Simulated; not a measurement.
# VF3, PBE +U: a self-consistent calculation at fixed positions

Program: an electronic-structure code (development build), plane waves with its own PAW datasets. The cell is a known structure type with other elements put in, at an estimated volume. It was generated, and needn't be a real material.

## Input

Lengths are in Å, energies in eV and positions fractional. Keys for the starting density, mixing and convergence are left out.

```yaml
crystal:
  lattice:
    - [3.86869077, 0.0, 0.0]
    - [0.0, 3.86869077, 0.0]
    - [0.0, 0.0, 3.86869077]
  atoms:
    - { symbol: V, position: [0.0, 0.0, 0.0], spin: 2.0 }
    - { symbol: F, position: [0.5, 0.0, 0.0] }
    - { symbol: F, position: [0.0, 0.5, 0.0] }
    - { symbol: F, position: [0.0, 0.0, 0.5] }
kpoints:
  mp_grid: { grid: [5, 5, 5], shift: [0.0, 0.0, 0.0] }
magnetization:
  spin_polarized: true
scf:
  occupations: { method: fermi_dirac, width: 0.0942 }
hamiltonian:
  pseudopotentials: { kind: paw }
  xc: pbe
  hubbard:
    projectors: all-electron-ortho-atomic
    sites: [{ species: V, l: d, u_eff: 5.36 }]
basis:
  ecutwfc: 420
```

## Result

- Free energy: -5337.9521 eV per cell, -1334.4880 eV per atom (its zero depends on the PAW datasets)
- Energy extrapolated to zero smearing: -5337.9521 eV per cell
- Valence electrons: 34
- k-points at the start of the run: 63 (the crystal's symmetry wasn't imposed)
- Spin: collinear
- Total spin moment of the cell: about 2.0 μB

Electrons near each atom are the smooth valence density's integral over a sphere (radii in Å: V 1.40, F 0.96). The spheres may overlap, only waves up to 11 Å⁻¹ are summed, and the values aren't ionic charges. The spin moments are the program's own, from other spheres that don't overlap.

| Atom | Electrons | Spin moment, μB |
|---|---|---|
| V 1 | 12.79 | 1.54 |
| F 2 | 6.79 | 0.01 |
| F 3 | 6.79 | 0.01 |
| F 4 | 6.79 | 0.01 |

Eigenvalues of the Hubbard occupation matrices (spin up; spin down):

- V 1 3d: 0.10 0.18 0.18 0.99 0.99; 0.06 0.06 0.07 0.16 0.16

Long-wave Fourier components of the smooth valence density, as the integral over the cell of the density times exp(-iG·r), in electrons:

| h k l | d, Å | Re | Im |
|---|---|---|---|
| 0 0 1 | 3.869 | 15.4 | 0.00 |
| 0 1 0 | 3.869 | 15.4 | 0.00 |
| 1 0 0 | 3.869 | 15.4 | 0.00 |
| 0 1 1 | 2.736 | 2.43 | 0.00 |
| 0 1 -1 | 2.736 | 2.32 | 0.00 |
| 1 0 1 | 2.736 | 2.32 | 0.00 |
| 1 0 -1 | 2.736 | 2.43 | 0.00 |
| 1 1 0 | 2.736 | 2.32 | 0.00 |
| 1 -1 0 | 2.736 | 2.43 | 0.00 |
| 1 1 1 | 2.234 | -6.99 | 0.00 |
| 1 1 -1 | 2.234 | -6.99 | 0.00 |
| 1 -1 1 | 2.234 | -6.99 | 0.00 |
| 1 -1 -1 | 2.234 | -6.91 | 0.00 |
| 0 0 2 | 1.934 | 17.1 | 0.00 |

This state isn't known to be the ground state.
